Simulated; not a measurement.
# S8Cd2Al4, PBE: a self-consistent calculation at fixed positions

Program: an electronic-structure code (development build), plane waves with its own PAW datasets. The cell is strained, with displaced atoms. It was generated, and needn't be a real material.

## Input

Lengths are in Å, energies in eV and positions fractional. Keys for the starting density, mixing and convergence are left out.

```yaml
crystal:
  lattice:
    - [-2.756206, 2.757222, 5.117106]
    - [5.513027, 0.001551, -0.000504]
    - [2.759308, 8.265367, -5.112038]
  atoms:
    - { symbol: S, position: [0.321908, 0.404087, 0.050391] }
    - { symbol: S, position: [0.806216, 0.372761, 0.562887] }
    - { symbol: S, position: [0.199368, 0.08951, 0.440231] }
    - { symbol: S, position: [0.656691, 0.094188, 0.930188] }
    - { symbol: S, position: [0.080246, 0.862945, 0.817349] }
    - { symbol: S, position: [0.574719, 0.860607, 0.328344] }
    - { symbol: S, position: [0.441032, 0.634867, 0.67242] }
    - { symbol: S, position: [0.948693, 0.62621, 0.181686] }
    - { symbol: Cd, position: [0.251989, 0.45898, 0.264064] }
    - { symbol: Cd, position: [0.782702, 0.528165, 0.75499] }
    - { symbol: Al, position: [0.127187, 0.272631, 0.617007] }
    - { symbol: Al, position: [0.612816, 0.254807, 0.126226] }
    - { symbol: Al, position: [0.99424, 0.981939, 0.986659] }
    - { symbol: Al, position: [0.504605, 0.023558, 0.476737] }
kpoints:
  mp_grid: { grid: [3, 4, 2], shift: [0.0, 0.0, 0.5] }
magnetization:
  spin_polarized: false
scf:
  occupations: { method: fermi_dirac }
  lower_state_search: "off"
hamiltonian:
  pseudopotentials: { kind: paw }
  xc: pbe
basis:
  ecutwfc: 420
```

## Result

- Free energy: -25885.8849 eV per cell, -1848.9918 eV per atom (its zero depends on the PAW datasets)
- Energy extrapolated to zero smearing: -25885.8849 eV per cell
- Valence electrons: 100
- k-points at the start of the run: 12
- Spin: not polarised

Electrons near each atom are the smooth valence density's integral over a sphere (radii in Å: S 1.32, Cd 1.40, Al 1.40). The spheres may overlap, only waves up to 11 Å⁻¹ are summed, and the values aren't ionic charges.

| Atom | Electrons |
|---|---|
| S 1 | 5.38 |
| S 2 | 5.48 |
| S 3 | 5.60 |
| S 4 | 5.33 |
| S 5 | 5.59 |
| S 6 | 5.46 |
| S 7 | 5.43 |
| S 8 | 5.42 |
| Cd 9 | 19.08 |
| Cd 10 | 19.16 |
| Al 11 | 2.12 |
| Al 12 | 2.08 |
| Al 13 | 2.16 |
| Al 14 | 2.65 |

Long-wave Fourier components of the smooth valence density, as its integral over the cell times exp(-iG·r), in electrons:

| h k l | d, Å | Re | Im |
|---|---|---|---|
| 0 0 1 | 9.700 | -1.78 | 0.59 |
| 1 0 0 | 5.803 | 1.58 | -1.10 |
| 1 0 -1 | 5.116 | 33.7 | -1.98 |
| 1 0 1 | 4.854 | -29.4 | 7.12 |
| 1 -1 -1 | 4.854 | -30.3 | 1.30 |
| 0 1 0 | 4.853 | -29.8 | -1.42 |
| 0 0 2 | 4.850 | -28.3 | 2.47 |
| 0 1 1 | 4.795 | -6.63 | 0.81 |
| 1 -1 0 | 4.793 | 2.54 | -1.43 |
| 1 -1 -2 | 3.996 | -2.24 | 0.41 |
| 0 1 -1 | 3.994 | 6.56 | 0.78 |
| 0 1 2 | 3.899 | 30.0 | 1.05 |
| 1 -1 1 | 3.897 | 29.7 | -6.78 |
| 1 0 -2 | 3.835 | -6.34 | 0.25 |

This state isn't known to be the ground state.
